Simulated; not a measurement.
# F11CaZr2Ag, r2SCAN: a self-consistent calculation at fixed positions

Program: an electronic-structure code (development build), plane waves with its own PAW datasets. The cell is a known structure type with other elements put in, then strained and with its atoms displaced. It was generated, and needn't be a real material.

## Input

Lengths are in Å, energies in eV and positions fractional. Keys for the starting density, mixing and convergence are left out.

```yaml
crystal:
  lattice:
    - [7.761155, -0.000904, -0.002069]
    - [-0.65375, 5.627303, -0.000307]
    - [-2.132997, -1.872604, 5.055661]
  atoms:
    - { symbol: F, position: [0.347319, 0.741686, 0.598446] }
    - { symbol: F, position: [0.653105, 0.270366, 0.389401] }
    - { symbol: F, position: [0.007984, 0.332298, 0.352454] }
    - { symbol: F, position: [0.994802, 0.645104, 0.646957] }
    - { symbol: Ca, position: [0.985776, 0.993309, 0.990919] }
    - { symbol: F, position: [0.505107, 0.501337, 0.016267] }
    - { symbol: F, position: [0.311125, 0.220315, 0.529061] }
    - { symbol: F, position: [0.688393, 0.784204, 0.484756] }
    - { symbol: Zr, position: [0.222298, 0.504225, 0.725149] }
    - { symbol: Zr, position: [0.785609, 0.498609, 0.271777] }
    - { symbol: F, position: [0.111256, 0.274297, 0.858266] }
    - { symbol: F, position: [0.885568, 0.718292, 0.150806] }
    - { symbol: F, position: [0.716225, 0.199712, 0.94487] }
    - { symbol: F, position: [0.282398, 0.7926, 0.056705] }
    - { symbol: Ag, position: [0.501097, 0.012959, 0.52156] }
kpoints:
  mp_grid: { grid: [3, 4, 4], shift: [0.5, 0.5, 0.0] }
magnetization:
  spin_polarized: false
scf:
  occupations: { method: gaussian, width: 0.2714 }
  lower_state_search: "off"
hamiltonian:
  pseudopotentials: { kind: paw }
  xc: r2scan
basis:
  ecutwfc: 500
```

## Result

- Free energy: -26743.0764 eV per cell, -1782.8718 eV per atom (its zero depends on the PAW datasets)
- Energy extrapolated to zero smearing: -26743.0764 eV per cell
- Valence electrons: 130
- k-points at the start of the run: 24
- Spin: not polarised

Electrons near each atom are the smooth valence density's integral over a sphere (radii in Å: F 0.96, Ca 1.40, Zr 1.40, Ag 1.40). The spheres may overlap, only waves up to 11 Å⁻¹ are summed, and the values aren't ionic charges.

| Atom | Electrons |
|---|---|
| F 1 | 6.78 |
| F 2 | 6.77 |
| F 3 | 6.87 |
| F 4 | 6.89 |
| Ca 5 | 8.37 |
| F 6 | 6.76 |
| F 7 | 6.81 |
| F 8 | 6.77 |
| Zr 9 | 10.59 |
| Zr 10 | 10.85 |
| F 11 | 6.80 |
| F 12 | 6.87 |
| F 13 | 6.79 |
| F 14 | 6.77 |
| Ag 15 | 18.34 |

Long-wave Fourier components of the smooth valence density, as its integral over the cell times exp(-iG·r), in electrons:

| h k l | d, Å | Re | Im |
|---|---|---|---|
| 1 0 0 | 6.998 | -4.03 | 0.97 |
| 1 0 -1 | 5.282 | -3.93 | 2.62 |
| 0 1 0 | 5.277 | -4.51 | -1.32 |
| 0 0 1 | 5.055 | -15.5 | 1.77 |
| 1 -1 0 | 4.816 | -17.9 | -0.40 |
| 0 1 -1 | 4.518 | -7.15 | -2.16 |
| 1 1 -1 | 4.120 | 56.1 | 2.70 |
| 1 1 0 | 3.792 | -11.7 | 1.24 |
| 2 0 -1 | 3.692 | -12.1 | -0.94 |
| 1 -1 1 | 3.537 | 2.89 | -0.85 |
| 2 0 0 | 3.499 | 3.73 | 0.85 |
| 1 0 1 | 3.465 | 41.6 | -0.48 |
| 1 -1 -1 | 3.438 | 36.5 | 2.97 |
| 2 -1 0 | 3.312 | 33.8 | 2.29 |

This state isn't known to be the ground state.
